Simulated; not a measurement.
# Be2Lu2P2, revPBE with spin-orbit coupling: a self-consistent calculation at fixed positions

Program: an electronic-structure code (development build), plane waves with its own PAW datasets. The cell is a known structure type with other elements put in, at an estimated volume. It was generated, and needn't be a real material.

## Input

Lengths are in Å, energies in eV and positions fractional. Keys for the starting density, mixing and convergence are left out.

```yaml
crystal:
  lattice:
    - [3.981656, 0.0, 0.0]
    - [0.0, 3.981656, 0.0]
    - [0.0, 0.0, 6.640129]
  atoms:
    - { symbol: Be, position: [0.0, 0.0, 0.0] }
    - { symbol: Be, position: [0.5, 0.5, 0.0] }
    - { symbol: Lu, position: [0.5, 0.0, 0.659] }
    - { symbol: Lu, position: [0.0, 0.5, 0.341] }
    - { symbol: P, position: [0.5, 0.0, 0.219] }
    - { symbol: P, position: [0.0, 0.5, 0.781] }
kpoints:
  mp_grid: { grid: [5, 5, 3], shift: [0.0, 0.0, 0.5] }
magnetization:
  noncollinear: true
  spin_orbit: true
scf:
  occupations: { method: gaussian, width: 0.0531 }
hamiltonian:
  pseudopotentials: { kind: paw_fr }
  xc: revpbe
basis:
  ecutwfc: 420
```

## Result

- Free energy: -31222.4666 eV per cell, -5203.7444 eV per atom (its zero depends on the PAW datasets)
- Energy extrapolated to zero smearing: -31222.4658 eV per cell
- Valence electrons: 64
- k-points at the start of the run: 12
- Spin: spinor wavefunctions, with every site's spin moment under 0.01 μB

Electrons near each atom are the smooth valence density's integral over a sphere (radii in Å: Be 1.31, Lu 1.40, P 1.39). The spheres may overlap, only waves up to 11 Å⁻¹ are summed, and the values aren't ionic charges.

| Atom | Electrons |
|---|---|
| Be 1 | 1.73 |
| Be 2 | 1.73 |
| Lu 3 | 22.87 |
| Lu 4 | 22.87 |
| P 5 | 4.53 |
| P 6 | 4.53 |

Long-wave Fourier components of the smooth valence density, as its integral over the cell times exp(-iG·r), in electrons:

| h k l | d, Å | Re | Im |
|---|---|---|---|
| 0 0 1 | 6.640 | -20.0 | 0.00 |
| 0 1 1 | 3.415 | 0.00 | 26.5 |
| 0 1 -1 | 3.415 | 0.00 | -26.5 |
| 1 0 1 | 3.415 | 0.00 | -26.5 |
| 1 0 -1 | 3.415 | 0.00 | 26.5 |
| 0 0 2 | 3.320 | -17.6 | 0.00 |
| 1 1 0 | 2.816 | -35.1 | 0.00 |
| 1 -1 0 | 2.816 | -35.1 | 0.00 |
| 1 1 1 | 2.592 | 17.0 | 0.00 |
| 1 1 -1 | 2.592 | 17.0 | 0.00 |
| 1 -1 1 | 2.592 | 17.0 | 0.00 |
| 1 -1 -1 | 2.592 | 17.0 | 0.00 |
| 0 1 2 | 2.550 | 0.00 | -28.9 |
| 0 1 -2 | 2.550 | 0.00 | 28.9 |

This state isn't known to be the ground state.
